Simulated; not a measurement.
# Ru3TmB2, PBE: a self-consistent calculation at fixed positions

Program: an electronic-structure code (development build), plane waves with its own PAW datasets. The cell is strained, with displaced atoms. It was generated, and needn't be a real material.

## Input

Lengths are in Å, energies in eV and positions fractional. Keys for the starting density, mixing and convergence are left out.

```yaml
crystal:
  lattice:
    - [2.812577, 4.781683, 0.040716]
    - [-2.697557, 4.715276, 0.113825]
    - [-0.040323, 0.049212, 2.994659]
  atoms:
    - { symbol: Ru, position: [0.507686, 0.499831, 0.495475], spin: 2.0 }
    - { symbol: Ru, position: [0.491725, 0.993378, 0.493422], spin: -2.0 }
    - { symbol: Ru, position: [0.983674, 0.515521, 0.485861], spin: 2.0 }
    - { symbol: Tm, position: [0.99339, 0.996347, 0.956537], spin: -2.0 }
    - { symbol: B, position: [0.327717, 0.301173, 0.976424] }
    - { symbol: B, position: [0.642474, 0.680785, 0.018519] }
kpoints:
  mp_grid: { grid: [4, 4, 6], shift: [0.5, 0.5, 0.0] }
magnetization:
  spin_polarized: true
scf:
  occupations: { method: fermi_dirac }
hamiltonian:
  pseudopotentials: { kind: paw }
  xc: pbe
basis:
  ecutwfc: 420
```

## Result

- Free energy: -30861.4483 eV per cell, -5143.5747 eV per atom (its zero depends on the PAW datasets)
- Energy extrapolated to zero smearing: -30861.2976 eV per cell
- Valence electrons: 77
- k-points at the start of the run: 48
- Spin: collinear
- Total spin moment of the cell: about -1.7 μB

Electrons near each atom are the smooth valence density's integral over a sphere (radii in Å: Ru 1.40, Tm 1.40, B 1.15). The spheres may overlap, only waves up to 11 Å⁻¹ are summed, and the values aren't ionic charges. The spin moments are the program's own, from other spheres that don't overlap.

| Atom | Electrons | Spin moment, μB |
|---|---|---|
| Ru 1 | 15.50 | -0.07 |
| Ru 2 | 15.74 | -0.04 |
| Ru 3 | 15.44 | -0.07 |
| Tm 4 | 20.94 | -1.52 |
| B 5 | 3.11 | 0.00 |
| B 6 | 3.36 | 0.00 |

Long-wave Fourier components of the smooth valence density, as its integral over the cell times exp(-iG·r), in electrons:

| h k l | d, Å | Re | Im |
|---|---|---|---|
| 1 0 0 | 4.816 | 3.87 | 1.87 |
| 1 1 0 | 4.745 | 3.85 | -1.04 |
| 0 1 0 | 4.713 | 4.75 | 2.14 |
| 0 0 1 | 2.993 | -11.0 | 2.75 |
| 2 1 0 | 2.773 | 8.12 | 3.38 |
| 1 -1 0 | 2.754 | 8.36 | -1.94 |
| 1 2 0 | 2.714 | 8.06 | 0.22 |
| 0 1 1 | 2.573 | 21.4 | 3.63 |
| 1 1 1 | 2.570 | 20.1 | 6.51 |
| 1 0 -1 | 2.550 | 20.5 | -4.01 |
| 1 0 1 | 2.534 | 20.7 | 3.34 |
| 1 1 -1 | 2.494 | 20.7 | -2.67 |
| 0 1 -1 | 2.482 | 20.2 | -5.16 |
| 2 0 0 | 2.408 | 35.2 | 2.57 |

This state isn't known to be the ground state. An open f shell has many self-consistent states, and a run often ends in a higher one.
